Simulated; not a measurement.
# Ca2In4C4, a composed functional: a self-consistent calculation at fixed positions

Program: an electronic-structure code (development build), plane waves with its own PAW datasets. The cell is a known structure type with other elements put in, at an estimated volume. It was generated, and needn't be a real material.

## Input

Lengths are in Å, energies in eV and positions fractional. Keys for the starting density, mixing and convergence are left out.

```yaml
crystal:
  lattice:
    - [1.862466, 3.225881, 0.0]
    - [-1.862466, 3.225881, 0.0]
    - [0.0, 0.0, 16.122228]
  atoms:
    - { symbol: Ca, position: [0.0, 0.0, 0.5] }
    - { symbol: Ca, position: [0.0, 0.0, 0.0] }
    - { symbol: In, position: [0.6667, 0.6666, 0.32934] }
    - { symbol: In, position: [0.3334, 0.3333, 0.82934] }
    - { symbol: In, position: [0.6667, 0.6666, 0.17066] }
    - { symbol: In, position: [0.3333, 0.3333, 0.67066] }
    - { symbol: C, position: [0.3333, 0.3334, 0.39679] }
    - { symbol: C, position: [0.6666, 0.6667, 0.89679] }
    - { symbol: C, position: [0.3333, 0.3334, 0.10321] }
    - { symbol: C, position: [0.6667, 0.6667, 0.60321] }
kpoints:
  mp_grid: { grid: [6, 6, 2], shift: [0.0, 0.0, 0.5] }
magnetization:
  spin_polarized: false
scf:
  occupations: { method: fermi_dirac }
  lower_state_search: "off"
hamiltonian:
  pseudopotentials: { kind: paw }
  xc: { exchange: { pbe: 0.11, rpw86: 0.89 }, correlation: vwn5 }
basis:
  ecutwfc: 420
```

## Result

- Free energy: -27528.7146 eV per cell, -2752.8715 eV per atom (its zero depends on the PAW datasets)
- Energy extrapolated to zero smearing: -27528.5875 eV per cell
- Valence electrons: 88
- k-points at the start of the run: 21
- Spin: not polarised

Electrons near each atom are the smooth valence density's integral over a sphere (radii in Å: Ca 1.40, In 1.40, C 1.06). The spheres may overlap, only waves up to 11 Å⁻¹ are summed, and the values aren't ionic charges.

| Atom | Electrons |
|---|---|
| Ca 1 | 8.49 |
| Ca 2 | 8.49 |
| In 3 | 11.59 |
| In 4 | 11.59 |
| In 5 | 11.59 |
| In 6 | 11.59 |
| C 7 | 3.51 |
| C 8 | 3.51 |
| C 9 | 3.51 |
| C 10 | 3.51 |

Long-wave Fourier components of the smooth valence density, as its integral over the cell times exp(-iG·r), in electrons:

| h k l | d, Å | Re | Im |
|---|---|---|---|
| 0 0 2 | 8.061 | -3.67 | 0.00 |
| 0 0 4 | 4.031 | -12.0 | 0.00 |
| 0 1 0 | 3.226 | -9.50 | 0.00 |
| 1 0 0 | 3.226 | -9.49 | 0.00 |
| 1 1 0 | 3.226 | -9.49 | 0.00 |
| 0 1 1 | 3.163 | 18.7 | 0.01 |
| 0 1 -1 | 3.163 | -18.7 | -0.01 |
| 1 0 1 | 3.163 | 18.7 | 0.00 |
| 1 0 -1 | 3.163 | -18.7 | 0.01 |
| 1 1 1 | 3.163 | -18.7 | 0.00 |
| 1 1 -1 | 3.163 | 18.7 | 0.01 |
| 0 1 2 | 2.995 | 18.3 | 0.00 |
| 0 1 -2 | 2.995 | 18.3 | 0.00 |
| 1 0 2 | 2.995 | 18.3 | -0.01 |

This state isn't known to be the ground state.
